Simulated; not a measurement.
# S2KCo2, PBE0: a self-consistent calculation at fixed positions

Program: an electronic-structure code (development build), plane waves with its own PAW datasets. The cell is a known structure type with other elements put in, at an estimated volume. It was generated, and needn't be a real material.

## Input

Lengths are in Å, energies in eV and positions fractional. Keys for the starting density, mixing and convergence are left out.

```yaml
crystal:
  lattice:
    - [0.0, 3.773677, 0.0]
    - [3.773677, 0.0, 0.0]
    - [1.886838, 1.886838, -6.385188]
  atoms:
    - { symbol: S, position: [0.36, 0.36, 0.28] }
    - { symbol: S, position: [0.64, 0.64, 0.72] }
    - { symbol: K, position: [0.0, 0.0, 0.0] }
    - { symbol: Co, position: [0.75, 0.25, 0.5], spin: 3.0 }
    - { symbol: Co, position: [0.25, 0.75, 0.5], spin: 3.0 }
kpoints:
  mp_grid: { grid: [5, 5, 3], shift: [0, 0, 0] }
magnetization:
  spin_polarized: true
scf:
  occupations: { method: fermi_dirac }
hamiltonian:
  pseudopotentials: { kind: paw }
  xc: pbe0
basis:
  ecutwfc: 420
```

## Result

- Free energy: -13597.2325 eV per cell, -2719.4465 eV per atom (its zero depends on the PAW datasets)
- Energy extrapolated to zero smearing: -13597.2308 eV per cell
- Valence electrons: 55
- k-points at the start of the run: 24
- Spin: collinear
- Total spin moment of the cell: about 5.0 μB

Electrons near each atom are the smooth valence density's integral over a sphere (radii in Å: S 1.32, K 1.40, Co 1.39). The spheres may overlap, only waves up to 11 Å⁻¹ are summed, and the values aren't ionic charges. The spin moments are the program's own, from other spheres that don't overlap.

| Atom | Electrons | Spin moment, μB |
|---|---|---|
| S 1 | 5.54 | 0.14 |
| S 2 | 5.54 | 0.14 |
| K 3 | 7.90 | 0.01 |
| Co 4 | 16.67 | 2.30 |
| Co 5 | 16.67 | 2.30 |

Long-wave Fourier components of the smooth valence density, as its integral over the cell times exp(-iG·r), in electrons:

| h k l | d, Å | Re | Im |
|---|---|---|---|
| 0 0 1 | 6.385 | -25.7 | 0.00 |
| 0 1 0 | 3.619 | 1.38 | 0.00 |
| 0 1 1 | 3.619 | 1.38 | 0.00 |
| 1 0 0 | 3.619 | 1.38 | 0.00 |
| 1 0 1 | 3.619 | 1.38 | 0.00 |
| 0 0 2 | 3.193 | 25.7 | 0.00 |
| 0 1 2 | 2.824 | 8.88 | 0.00 |
| 0 1 -1 | 2.824 | 8.88 | 0.00 |
| 1 0 2 | 2.824 | 8.88 | 0.00 |
| 1 0 -1 | 2.824 | 8.88 | 0.00 |
| 1 1 1 | 2.668 | -14.7 | 0.00 |
| 1 -1 0 | 2.668 | -14.7 | 0.00 |
| 1 1 0 | 2.462 | 25.8 | 0.00 |
| 1 1 2 | 2.462 | 25.8 | 0.00 |

This state isn't known to be the ground state. A hybrid can settle in a wrong state on a partly filled d or f shell, so these values are doubtful.
